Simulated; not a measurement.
# Sn2ZnNa6, r2SCAN: a self-consistent calculation at fixed positions

Program: an electronic-structure code (development build), plane waves with its own PAW datasets. The cell is a slab in vacuum. It was generated, and needn't be a real material.

## Input

Lengths are in Å, energies in eV and positions fractional. Keys for the starting density, mixing and convergence are left out.

```yaml
crystal:
  lattice:
    - [9.21308, 0.0, 0.0]
    - [0.651491, -5.644005, 0.0]
    - [0.0, 0.0, 20.9755492]
  atoms:
    - { symbol: Sn, position: [0.763121, 0.222785, 0.410541] }
    - { symbol: Sn, position: [0.259235, 0.296096, 0.56668887] }
    - { symbol: Zn, position: [0.044238, 0.533295, 0.59476627] }
    - { symbol: Na, position: [0.722291, 0.816429, 0.4713459] }
    - { symbol: Na, position: [0.305205, 0.840959, 0.47970752] }
    - { symbol: Na, position: [0.065113, 0.514908, 0.43993748] }
    - { symbol: Na, position: [0.954708, 0.093592, 0.54272094] }
    - { symbol: Na, position: [0.405376, 0.276772, 0.40523373] }
    - { symbol: Na, position: [0.632442, 0.275017, 0.55748697] }
kpoints:
  mp_grid: { grid: [2, 3, 1], shift: [0.0, 0.0, 0.0] }
magnetization:
  spin_polarized: false
scf:
  occupations: { method: fermi_dirac }
  lower_state_search: "off"
hamiltonian:
  pseudopotentials: { kind: paw }
  xc: r2scan
efield:
  axis: 3
  dipole_correction: true
  amplitude: 0.084
basis:
  ecutwfc: 500
```

## Result

- Free energy: -24331.1894 eV per cell, -2703.4655 eV per atom (its zero depends on the PAW datasets)
- Energy extrapolated to zero smearing: -24331.0809 eV per cell
- Valence electrons: 94
- k-points at the start of the run: 4
- Spin: not polarised

Electrons near each atom are the smooth valence density's integral over a sphere (radii in Å: Sn 1.40, Zn 1.40, Na 1.40). The spheres may overlap, only waves up to 11 Å⁻¹ are summed, and the values aren't ionic charges.

| Atom | Electrons |
|---|---|
| Sn 1 | 12.13 |
| Sn 2 | 12.27 |
| Zn 3 | 11.13 |
| Na 4 | 8.32 |
| Na 5 | 8.21 |
| Na 6 | 8.22 |
| Na 7 | 8.27 |
| Na 8 | 8.20 |
| Na 9 | 8.20 |

Long-wave Fourier components of the smooth valence density, as its integral over the cell times exp(-iG·r), in electrons:

| h k l | d, Å | Re | Im |
|---|---|---|---|
| 0 0 1 | 20.976 | -84.3 | -0.59 |
| 0 0 2 | 10.488 | 58.9 | 0.42 |
| 1 0 0 | 9.152 | 10.2 | -2.13 |
| 1 0 1 | 8.389 | -0.94 | 9.10 |
| 1 0 -1 | 8.389 | -16.9 | -5.06 |
| 0 0 3 | 6.992 | -26.4 | 0.64 |
| 1 0 2 | 6.896 | -7.35 | -12.8 |
| 1 0 -2 | 6.896 | 18.4 | 9.59 |
| 0 1 0 | 5.644 | -8.10 | -26.3 |
| 1 0 3 | 5.556 | 11.9 | 11.5 |
| 1 0 -3 | 5.556 | -14.2 | -10.0 |
| 0 1 1 | 5.450 | 4.84 | 17.4 |
| 0 1 -1 | 5.450 | 6.68 | 26.3 |
| 0 0 4 | 5.244 | -3.32 | -2.09 |

This state isn't known to be the ground state.
